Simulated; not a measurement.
# WBa2ZnO6, Hartree-Fock: a self-consistent calculation at fixed positions

Program: an electronic-structure code (development build), plane waves with its own PAW datasets. The cell is strained, with displaced atoms. It was generated, and needn't be a real material.

## Input

Lengths are in Å, energies in eV and positions fractional. Keys for the starting density, mixing and convergence are left out.

```yaml
crystal:
  lattice:
    - [-0.200808, 4.345106, 4.200116]
    - [3.99436, 0.006358, 3.99295]
    - [3.987621, 4.131201, 0.013097]
  atoms:
    - { symbol: W, position: [0.995065, 0.984999, 0.029407] }
    - { symbol: Ba, position: [0.248359, 0.221583, 0.274497] }
    - { symbol: Ba, position: [0.763653, 0.774005, 0.715515] }
    - { symbol: Zn, position: [0.501638, 0.483836, 0.490624] }
    - { symbol: O, position: [0.759767, 0.190588, 0.250689] }
    - { symbol: O, position: [0.221977, 0.746907, 0.24372] }
    - { symbol: O, position: [0.213124, 0.740199, 0.786832] }
    - { symbol: O, position: [0.79583, 0.233203, 0.7535] }
    - { symbol: O, position: [0.229893, 0.232872, 0.771991] }
    - { symbol: O, position: [0.7624, 0.771083, 0.251752] }
kpoints:
  mp_grid: { grid: [2, 2, 2], shift: [0, 0, 0] }
magnetization:
  spin_polarized: false
scf:
  occupations: { method: fermi_dirac }
hamiltonian:
  pseudopotentials: { kind: paw }
  xc: hf
basis:
  ecutwfc: 420
```

## Result

The hybrid ran on the mesh above. Its free energy and density were then corrected to a 4×4×4 mesh, by adding the change that a PBE run showed between the two meshes.

- Free energy: -28667.3316 eV per cell, -2866.7332 eV per atom (its zero depends on the PAW datasets)
- Valence electrons: 82
- k-points at the start of the run: 8
- Spin: not polarised

Electrons near each atom are the smooth valence density's integral over a sphere (radii in Å: W 1.40, Ba 1.40, Zn 1.40, O 0.95). The spheres may overlap, only waves up to 11 Å⁻¹ are summed, and the values aren't ionic charges.

| Atom | Electrons |
|---|---|
| W 1 | 13.53 |
| Ba 2 | 7.31 |
| Ba 3 | 7.35 |
| Zn 4 | 10.89 |
| O 5 | 6.01 |
| O 6 | 5.90 |
| O 7 | 5.84 |
| O 8 | 5.83 |
| O 9 | 5.86 |
| O 10 | 5.93 |

Long-wave Fourier components of the smooth valence density, as its integral over the cell times exp(-iG·r), in electrons:

| h k l | d, Å | Re | Im |
|---|---|---|---|
| 1 0 0 | 5.016 | 6.15 | 0.34 |
| 1 1 1 | 4.701 | 5.20 | -1.75 |
| 0 1 0 | 4.691 | 5.39 | 0.34 |
| 0 0 1 | 4.689 | -0.15 | -2.39 |
| 1 0 1 | 4.227 | 19.0 | -1.29 |
| 0 1 1 | 4.084 | 18.9 | -0.98 |
| 1 1 0 | 4.082 | 18.3 | 5.39 |
| 2 1 1 | 3.014 | 13.6 | 3.95 |
| 1 -1 0 | 3.010 | 13.6 | 0.83 |
| 1 0 -1 | 2.955 | 12.6 | -2.82 |
| 1 1 2 | 2.869 | 12.0 | -1.66 |
| 0 1 -1 | 2.864 | 11.0 | 4.00 |
| 1 2 1 | 2.824 | 12.6 | 0.36 |
| 2 0 1 | 2.618 | -2.87 | -0.59 |

This state isn't known to be the ground state.
